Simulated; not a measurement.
# Br4Rb2I2Pr, a composed functional: a self-consistent calculation at fixed positions

Program: an electronic-structure code (development build), plane waves with its own PAW datasets. The cell is a known structure type with other elements put in, at an estimated volume. It was generated, and needn't be a real material.

## Input

Lengths are in Å, energies in eV and positions fractional. Keys for the starting density, mixing and convergence are left out.

```yaml
crystal:
  lattice:
    - [-4.278693, 4.278693, 4.590568]
    - [4.278693, -4.278693, 4.590568]
    - [4.278693, 4.278693, -4.590568]
  atoms:
    - { symbol: Br, position: [0.2043, 0.2043, 0.4086] }
    - { symbol: Br, position: [0.2043, 0.7957, 0.0] }
    - { symbol: Br, position: [0.7957, 0.7957, 0.5914] }
    - { symbol: Br, position: [0.7957, 0.2043, 0.0] }
    - { symbol: Rb, position: [0.25, 0.75, 0.5] }
    - { symbol: Rb, position: [0.75, 0.25, 0.5] }
    - { symbol: I, position: [0.3473, 0.3473, 0.0] }
    - { symbol: I, position: [0.6527, 0.6527, 0.0] }
    - { symbol: Pr, position: [0.0, 0.0, 0.0] }
kpoints:
  mp_grid: { grid: [3, 3, 3], shift: [0.5, 0.5, 0.5] }
magnetization:
  spin_polarized: false
scf:
  occupations: { method: gaussian, width: 0.0463 }
  lower_state_search: standard
hamiltonian:
  pseudopotentials: { kind: paw }
  xc: { exchange: r2scan, correlation: pbe }
total_charge: 2
basis:
  ecutwfc: 500
```

## Result

- Free energy: -39747.9527 eV per cell, -4416.4392 eV per atom (its zero depends on the PAW datasets)
- Energy extrapolated to zero smearing: -39747.9425 eV per cell
- Valence electrons: 91
- k-points at the start of the run: 6
- Spin: not polarised

Electrons near each atom are the smooth valence density's integral over a sphere (radii in Å: Br 1.40, Rb 1.40, I 1.40, Pr 1.40). The spheres may overlap, only waves up to 11 Å⁻¹ are summed, and the values aren't ionic charges.

| Atom | Electrons |
|---|---|
| Br 1 | 6.16 |
| Br 2 | 6.16 |
| Br 3 | 6.16 |
| Br 4 | 6.16 |
| Rb 5 | 7.42 |
| Rb 6 | 7.42 |
| I 7 | 14.97 |
| I 8 | 14.97 |
| Pr 9 | 10.72 |

Long-wave Fourier components of the smooth valence density, as its integral over the cell times exp(-iG·r), in electrons:

| h k l | d, Å | Re | Im |
|---|---|---|---|
| 0 1 0 | 6.260 | -0.23 | 0.00 |
| 0 1 -1 | 6.260 | -0.23 | 0.00 |
| 1 0 0 | 6.260 | -0.23 | 0.00 |
| 1 0 -1 | 6.260 | -0.23 | 0.00 |
| 0 0 1 | 6.051 | 27.0 | 0.00 |
| 1 -1 0 | 6.051 | 27.0 | 0.00 |
| 1 1 -1 | 4.591 | 6.38 | 0.00 |
| 1 -1 1 | 4.279 | 30.0 | 0.00 |
| 1 -1 -1 | 4.279 | 30.0 | 0.00 |
| 0 2 -1 | 3.657 | 10.6 | 0.00 |
| 1 1 0 | 3.657 | 10.6 | 0.00 |
| 1 1 -2 | 3.657 | 10.6 | 0.00 |
| 2 0 -1 | 3.657 | 10.6 | 0.00 |
| 0 1 1 | 3.532 | -9.91 | 0.00 |

This state isn't known to be the ground state.
